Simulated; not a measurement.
# RbIO3, PBE: a self-consistent calculation at fixed positions

Program: an electronic-structure code (development build), plane waves with its own PAW datasets. The cell is strained, with displaced atoms. It was generated, and needn't be a real material.

## Input

Lengths are in Å, energies in eV and positions fractional. Keys for the starting density, mixing and convergence are left out.

```yaml
crystal:
  lattice:
    - [4.576187, -0.0192, 0.007511]
    - [-0.0192, 4.586034, 0.023344]
    - [0.007511, 0.023344, 4.583379]
  atoms:
    - { symbol: Rb, position: [0.020296, 0.005282, 0.997204] }
    - { symbol: I, position: [0.469114, 0.50565, 0.507995] }
    - { symbol: O, position: [0.516399, 0.504083, 0.004191] }
    - { symbol: O, position: [0.9867, 0.530389, 0.510882] }
    - { symbol: O, position: [0.479951, 0.009615, 0.482655] }
kpoints:
  mp_grid: { grid: [4, 4, 4], shift: [0.5, 0.0, 0.0] }
magnetization:
  spin_polarized: false
scf:
  occupations: { method: fermi_dirac }
  lower_state_search: "off"
hamiltonian:
  pseudopotentials: { kind: paw }
  xc: pbe
basis:
  ecutwfc: 420
```

## Result

- Free energy: -12477.4152 eV per cell, -2495.4830 eV per atom (its zero depends on the PAW datasets)
- Energy extrapolated to zero smearing: -12477.3998 eV per cell
- Valence electrons: 44
- k-points at the start of the run: 32
- Spin: not polarised

Electrons near each atom are the smooth valence density's integral over a sphere (radii in Å: Rb 1.40, I 1.40, O 0.95). The spheres may overlap, only waves up to 11 Å⁻¹ are summed, and the values aren't ionic charges.

| Atom | Electrons |
|---|---|
| Rb 1 | 7.45 |
| I 2 | 14.68 |
| O 3 | 5.44 |
| O 4 | 5.45 |
| O 5 | 5.45 |

Long-wave Fourier components of the smooth valence density, as the integral over the cell of the density times exp(-iG·r), in electrons:

| h k l | d, Å | Re | Im |
|---|---|---|---|
| 0 1 0 | 4.586 | -11.9 | 1.08 |
| 0 0 1 | 4.583 | -11.9 | 0.39 |
| 1 0 0 | 4.576 | -11.7 | -2.92 |
| 0 1 1 | 3.258 | 10.2 | -2.15 |
| 1 -1 0 | 3.253 | 10.3 | -0.56 |
| 1 0 1 | 3.244 | 10.1 | 2.62 |
| 1 0 -1 | 3.233 | 9.99 | 1.60 |
| 1 1 0 | 3.226 | 10.1 | 0.52 |
| 0 1 -1 | 3.225 | 10.3 | 0.15 |
| 1 -1 -1 | 2.659 | 6.84 | -1.39 |
| 1 1 1 | 2.650 | 6.57 | -2.09 |
| 1 -1 1 | 2.647 | 6.58 | -0.26 |
| 1 1 -1 | 2.626 | 6.76 | -3.18 |
| 0 2 0 | 2.293 | 20.5 | -2.62 |

This state isn't known to be the ground state.
